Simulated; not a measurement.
# PbTiO3, B3LYP5: a self-consistent calculation at fixed positions

Program: an electronic-structure code (development build), plane waves with its own PAW datasets. The cell is strained, with displaced atoms. It was generated, and needn't be a real material.

## Input

Lengths are in Å, energies in eV and positions fractional. Keys for the starting density, mixing and convergence are left out.

```yaml
crystal:
  lattice:
    - [3.807955, -0.041326, 0.092103]
    - [-0.041326, 3.823204, -0.03739]
    - [0.093944, -0.038137, 3.948536]
  atoms:
    - { symbol: Pb, position: [0.004171, 0.005364, 0.000863], spin: 0.0 }
    - { symbol: Ti, position: [0.502775, 0.503661, 0.513768], spin: 1.0 }
    - { symbol: O, position: [0.503751, 0.496208, 0.063089], spin: 0.0 }
    - { symbol: O, position: [0.502102, 0.005107, 0.5657], spin: 0.0 }
    - { symbol: O, position: [0.00355, 0.494957, 0.562657], spin: 0.0 }
kpoints:
  mp_grid: { grid: [3, 3, 3], shift: [0, 0, 0] }
magnetization:
  spin_polarized: true
scf:
  occupations: { method: fermi_dirac }
hamiltonian:
  pseudopotentials: { kind: paw }
  xc: b3lyp5
basis:
  ecutwfc: 420
```

## Result

The hybrid ran on the mesh above. Its free energy and density were then corrected to a 5×5×5 mesh, by adding the change that a BLYP run showed between the two meshes.

- Free energy: -16124.8576 eV per cell, -3224.9715 eV per atom (its zero depends on the PAW datasets)
- Valence electrons: 44
- k-points at the start of the run: 14
- Spin: collinear, with every site's spin moment under 0.01 μB

Electrons near each atom are the smooth valence density's integral over a sphere (radii in Å: Pb 1.40, Ti 1.40, O 0.95). The spheres may overlap, only waves up to 11 Å⁻¹ are summed, and the values aren't ionic charges.

| Atom | Electrons |
|---|---|
| Pb 1 | 11.86 |
| Ti 2 | 12.39 |
| O 3 | 5.81 |
| O 4 | 5.82 |
| O 5 | 5.82 |

Long-wave Fourier components of the smooth valence density, as the integral over the cell of the density times exp(-iG·r), in electrons:

| h k l | d, Å | Re | Im |
|---|---|---|---|
| 0 0 1 | 3.945 | -3.92 | 2.69 |
| 0 1 0 | 3.822 | -4.34 | -0.56 |
| 1 0 0 | 3.804 | -4.34 | -0.02 |
| 1 0 1 | 2.806 | 9.68 | 0.82 |
| 0 1 -1 | 2.771 | 9.53 | -1.34 |
| 1 -1 0 | 2.725 | 9.05 | 0.04 |
| 0 1 1 | 2.720 | 9.44 | 0.89 |
| 1 0 -1 | 2.675 | 9.13 | -1.09 |
| 1 1 0 | 2.668 | 8.83 | -0.49 |
| 1 -1 1 | 2.293 | 9.78 | -4.14 |
| 1 1 1 | 2.231 | 9.49 | -3.95 |
| 1 -1 -1 | 2.194 | 9.40 | 3.41 |
| 1 1 -1 | 2.190 | 9.28 | 3.47 |
| 0 0 2 | 1.972 | 15.1 | -7.43 |

This state isn't known to be the ground state. A hybrid can settle in a wrong state on a partly filled d or f shell, so these values are doubtful.
